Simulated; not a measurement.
# Sn4Co4Ce4, PBE: a self-consistent calculation at fixed positions

Program: an electronic-structure code (development build), plane waves with its own PAW datasets. The cell is a known structure type with other elements put in, then strained and with its atoms displaced. It was generated, and needn't be a real material.

## Input

Lengths are in Å, energies in eV and positions fractional. Keys for the starting density, mixing and convergence are left out.

```yaml
crystal:
  lattice:
    - [7.595428, 0.105826, -0.079303]
    - [0.066994, 4.707043, 0.097646]
    - [-0.083144, 0.161716, 7.558452]
  atoms:
    - { symbol: Sn, position: [0.758004, 0.236047, 0.609838] }
    - { symbol: Sn, position: [0.733656, 0.75481, 0.166799] }
    - { symbol: Sn, position: [0.275124, 0.273865, 0.87986] }
    - { symbol: Sn, position: [0.250131, 0.73746, 0.367761] }
    - { symbol: Co, position: [0.114568, 0.270221, 0.537013] }
    - { symbol: Co, position: [0.373066, 0.796429, 0.066706] }
    - { symbol: Co, position: [0.647678, 0.246724, 0.93009] }
    - { symbol: Co, position: [0.835373, 0.745038, 0.44176] }
    - { symbol: Ce, position: [0.00865, 0.261563, 0.138953] }
    - { symbol: Ce, position: [0.463869, 0.772917, 0.677805] }
    - { symbol: Ce, position: [0.507755, 0.224259, 0.318832] }
    - { symbol: Ce, position: [0.969993, 0.782984, 0.831091] }
kpoints:
  mp_grid: { grid: [3, 4, 3], shift: [0.0, 0.0, 0.0] }
magnetization:
  spin_polarized: false
scf:
  occupations: { method: fermi_dirac }
  lower_state_search: "off"
hamiltonian:
  pseudopotentials: { kind: paw }
  xc: pbe
basis:
  ecutwfc: 420
```

## Result

- Free energy: -70904.4278 eV per cell, -5908.7023 eV per atom (its zero depends on the PAW datasets)
- Energy extrapolated to zero smearing: -70903.9813 eV per cell
- Valence electrons: 172
- k-points at the start of the run: 19
- Spin: not polarised

Electrons near each atom are the smooth valence density's integral over a sphere (radii in Å: Sn 1.40, Co 1.39, Ce 1.40). The spheres may overlap, only waves up to 11 Å⁻¹ are summed, and the values aren't ionic charges.

| Atom | Electrons |
|---|---|
| Sn 1 | 12.48 |
| Sn 2 | 12.60 |
| Sn 3 | 12.44 |
| Sn 4 | 12.48 |
| Co 5 | 16.27 |
| Co 6 | 16.49 |
| Co 7 | 16.37 |
| Co 8 | 16.66 |
| Ce 9 | 9.42 |
| Ce 10 | 9.40 |
| Ce 11 | 9.44 |
| Ce 12 | 9.36 |

Long-wave Fourier components of the smooth valence density, as its integral over the cell times exp(-iG·r), in electrons:

| h k l | d, Å | Re | Im |
|---|---|---|---|
| 1 0 0 | 7.592 | -3.17 | 4.24 |
| 0 0 1 | 7.552 | -1.44 | -4.39 |
| 1 0 -1 | 5.415 | -21.7 | -5.46 |
| 1 0 1 | 5.295 | -22.6 | -2.37 |
| 0 1 0 | 4.702 | 4.51 | -0.54 |
| 0 1 1 | 4.070 | 31.0 | -3.03 |
| 1 1 0 | 4.050 | -5.57 | -2.75 |
| 1 -1 0 | 3.947 | -5.59 | 6.12 |
| 0 1 -1 | 3.918 | -21.9 | -1.97 |
| 2 0 0 | 3.796 | -23.3 | 4.87 |
| 0 0 2 | 3.776 | 25.5 | 3.90 |
| 1 1 1 | 3.607 | 6.61 | 6.15 |
| 1 -1 -1 | 3.568 | -12.6 | -3.87 |
| 1 1 -1 | 3.533 | 17.2 | -7.05 |

This state isn't known to be the ground state.
